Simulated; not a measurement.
# Hg2Cs4S4, a composed functional: a self-consistent calculation at fixed positions

Program: an electronic-structure code (development build), plane waves with its own PAW datasets. The cell is a known structure type with other elements put in, at an estimated volume. It was generated, and needn't be a real material.

## Input

Lengths are in Å, energies in eV and positions fractional. Keys for the starting density, mixing and convergence are left out.

```yaml
crystal:
  lattice:
    - [8.067738, 0.0, 0.0]
    - [0.0, 10.18233, 0.0]
    - [0.0, 0.0, 4.643762]
  atoms:
    - { symbol: Hg, position: [0.5, 0.5, 0.0] }
    - { symbol: Hg, position: [0.0, 0.0, 0.0] }
    - { symbol: Cs, position: [0.39222, 0.83311, 0.5] }
    - { symbol: Cs, position: [0.60778, 0.16689, 0.5] }
    - { symbol: Cs, position: [0.89222, 0.66689, 0.5] }
    - { symbol: Cs, position: [0.10778, 0.33311, 0.5] }
    - { symbol: S, position: [0.23025, 0.59445, 0.0] }
    - { symbol: S, position: [0.76975, 0.40555, 0.0] }
    - { symbol: S, position: [0.73025, 0.90555, 0.0] }
    - { symbol: S, position: [0.26975, 0.09445, 0.0] }
kpoints:
  mp_grid: { grid: [3, 2, 4], shift: [0.5, 0.5, 0.5] }
magnetization:
  spin_polarized: false
scf:
  occupations: { method: fermi_dirac }
  lower_state_search: "off"
hamiltonian:
  pseudopotentials: { kind: paw }
  xc: { exchange: r2scan, correlation: pbe }
basis:
  ecutwfc: 500
```

## Result

- Free energy: -54027.6093 eV per cell, -5402.7609 eV per atom (its zero depends on the PAW datasets)
- Energy extrapolated to zero smearing: -54027.6093 eV per cell
- Valence electrons: 100
- k-points at the start of the run: 4
- Spin: not polarised

Electrons near each atom are the smooth valence density's integral over a sphere (radii in Å: Hg 1.40, Cs 1.40, S 1.32). The spheres may overlap, only waves up to 11 Å⁻¹ are summed, and the values aren't ionic charges.

| Atom | Electrons |
|---|---|
| Hg 1 | 18.63 |
| Hg 2 | 18.63 |
| Cs 3 | 6.70 |
| Cs 4 | 6.70 |
| Cs 5 | 6.70 |
| Cs 6 | 6.70 |
| S 7 | 5.30 |
| S 8 | 5.30 |
| S 9 | 5.30 |
| S 10 | 5.30 |

Long-wave Fourier components of the smooth valence density, as its integral over the cell times exp(-iG·r), in electrons:

| h k l | d, Å | Re | Im |
|---|---|---|---|
| 1 1 0 | 6.323 | 22.6 | 0.00 |
| 1 -1 0 | 6.323 | 22.6 | 0.00 |
| 0 2 0 | 5.091 | 28.7 | 0.00 |
| 0 0 1 | 4.644 | 28.4 | 0.00 |
| 1 2 0 | 4.306 | -4.77 | 0.00 |
| 1 -2 0 | 4.306 | 4.77 | 0.00 |
| 2 0 0 | 4.034 | 18.3 | 0.00 |
| 2 1 0 | 3.750 | -12.9 | 0.00 |
| 2 -1 0 | 3.750 | 12.9 | 0.00 |
| 1 1 1 | 3.743 | 34.3 | 0.00 |
| 1 1 -1 | 3.743 | 34.3 | 0.00 |
| 1 -1 1 | 3.743 | 34.3 | 0.00 |
| 1 -1 -1 | 3.743 | 34.3 | 0.00 |
| 0 2 1 | 3.431 | 40.1 | 0.00 |

This state isn't known to be the ground state.
